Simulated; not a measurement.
# ErCa7S8, PBEsol +U: a self-consistent calculation at fixed positions

Program: an electronic-structure code (development build), plane waves with its own PAW datasets. The cell is a crystal's, with a point defect. It was generated, and needn't be a real material.

## Input

Lengths are in Å, energies in eV and positions fractional. Keys for the starting density, mixing and convergence are left out.

```yaml
crystal:
  lattice:
    - [0.0, 5.73604377, 5.73604377]
    - [5.73604377, 0.0, 5.73604377]
    - [5.73604377, 5.73604377, 0.0]
  atoms:
    - { symbol: Er, position: [0.0, 0.0, 0.0], spin: 3.0 }
    - { symbol: Ca, position: [0.0, 0.0, 0.5] }
    - { symbol: Ca, position: [0.0, 0.5, 0.0] }
    - { symbol: Ca, position: [0.0, 0.5, 0.5] }
    - { symbol: Ca, position: [0.5, 0.0, 0.0] }
    - { symbol: Ca, position: [0.5, 0.0, 0.5] }
    - { symbol: Ca, position: [0.5, 0.5, 0.0] }
    - { symbol: Ca, position: [0.5, 0.5, 0.5] }
    - { symbol: S, position: [0.25, 0.25, 0.25] }
    - { symbol: S, position: [0.25, 0.25, 0.75] }
    - { symbol: S, position: [0.25, 0.75, 0.25] }
    - { symbol: S, position: [0.25, 0.75, 0.75] }
    - { symbol: S, position: [0.75, 0.25, 0.25] }
    - { symbol: S, position: [0.75, 0.25, 0.75] }
    - { symbol: S, position: [0.75, 0.75, 0.25] }
    - { symbol: S, position: [0.75, 0.75, 0.75] }
kpoints:
  mp_grid: { grid: [3, 3, 3], shift: [0.0, 0.0, 0.0] }
magnetization:
  spin_polarized: true
scf:
  occupations: { method: gaussian, width: 0.0215 }
hamiltonian:
  pseudopotentials: { kind: paw }
  xc: pbesol
  hubbard:
    projectors: all-electron-ortho-atomic
    sites: [{ species: Er, l: f, u_eff: 6.46 }]
basis:
  ecutwfc: 420
total_charge: 1
```

## Result

- Free energy: -31650.8404 eV per cell, -1978.1775 eV per atom (its zero depends on the PAW datasets)
- Energy extrapolated to zero smearing: -31650.8404 eV per cell
- Valence electrons: 139
- k-points at the start of the run: 14 (the crystal's symmetry wasn't imposed)
- Spin: collinear
- Total spin moment of the cell: about 3.0 μB

Electrons near each atom are the smooth valence density's integral over a sphere (radii in Å: Er 1.40, Ca 1.40, S 1.32). The spheres may overlap, only waves up to 11 Å⁻¹ are summed, and the values aren't ionic charges. The spin moments are the program's own, from other spheres that don't overlap.

| Atom | Electrons | Spin moment, μB |
|---|---|---|
| Er 1 | 19.60 | 2.99 |
| Ca 2 | 8.42 | 0.00 |
| Ca 3 | 8.42 | 0.00 |
| Ca 4 | 8.42 | 0.00 |
| Ca 5 | 8.42 | 0.00 |
| Ca 6 | 8.42 | 0.00 |
| Ca 7 | 8.42 | 0.00 |
| Ca 8 | 8.40 | 0.00 |
| S 9 | 5.33 | 0.00 |
| S 10 | 5.33 | 0.00 |
| S 11 | 5.33 | 0.00 |
| S 12 | 5.33 | 0.00 |
| S 13 | 5.33 | 0.00 |
| S 14 | 5.33 | 0.00 |
| S 15 | 5.33 | 0.00 |
| S 16 | 5.33 | 0.00 |

Eigenvalues of the Hubbard occupation matrices (spin up; spin down):

- Er 1 4f: 1.00 1.00 1.00 1.00 1.00 1.00 1.00; 0.00 0.01 0.01 1.00 1.00 1.00 1.00

Long-wave Fourier components of the smooth valence density, as its integral over the cell times exp(-iG·r), in electrons:

| h k l | d, Å | Re | Im |
|---|---|---|---|
| 0 0 1 | 6.623 | 11.1 | 0.00 |
| 0 1 0 | 6.623 | 11.1 | 0.00 |
| 1 0 0 | 6.623 | 11.1 | 0.00 |
| 1 1 1 | 6.623 | 11.1 | 0.00 |
| 0 1 1 | 5.736 | 10.7 | 0.00 |
| 1 0 1 | 5.736 | 10.7 | 0.00 |
| 1 1 0 | 5.736 | 10.7 | 0.00 |
| 1 2 1 | 4.056 | 9.89 | 0.00 |
| 2 1 1 | 4.056 | 9.89 | 0.00 |
| 0 1 -1 | 4.056 | 9.89 | 0.00 |
| 1 0 -1 | 4.056 | 9.89 | 0.00 |
| 1 1 2 | 4.056 | 9.89 | 0.00 |
| 1 -1 0 | 4.056 | 9.89 | 0.00 |
| 0 1 2 | 3.459 | 9.29 | 0.00 |

This state isn't known to be the ground state. An open f shell has many self-consistent states, and a run often ends in a higher one.
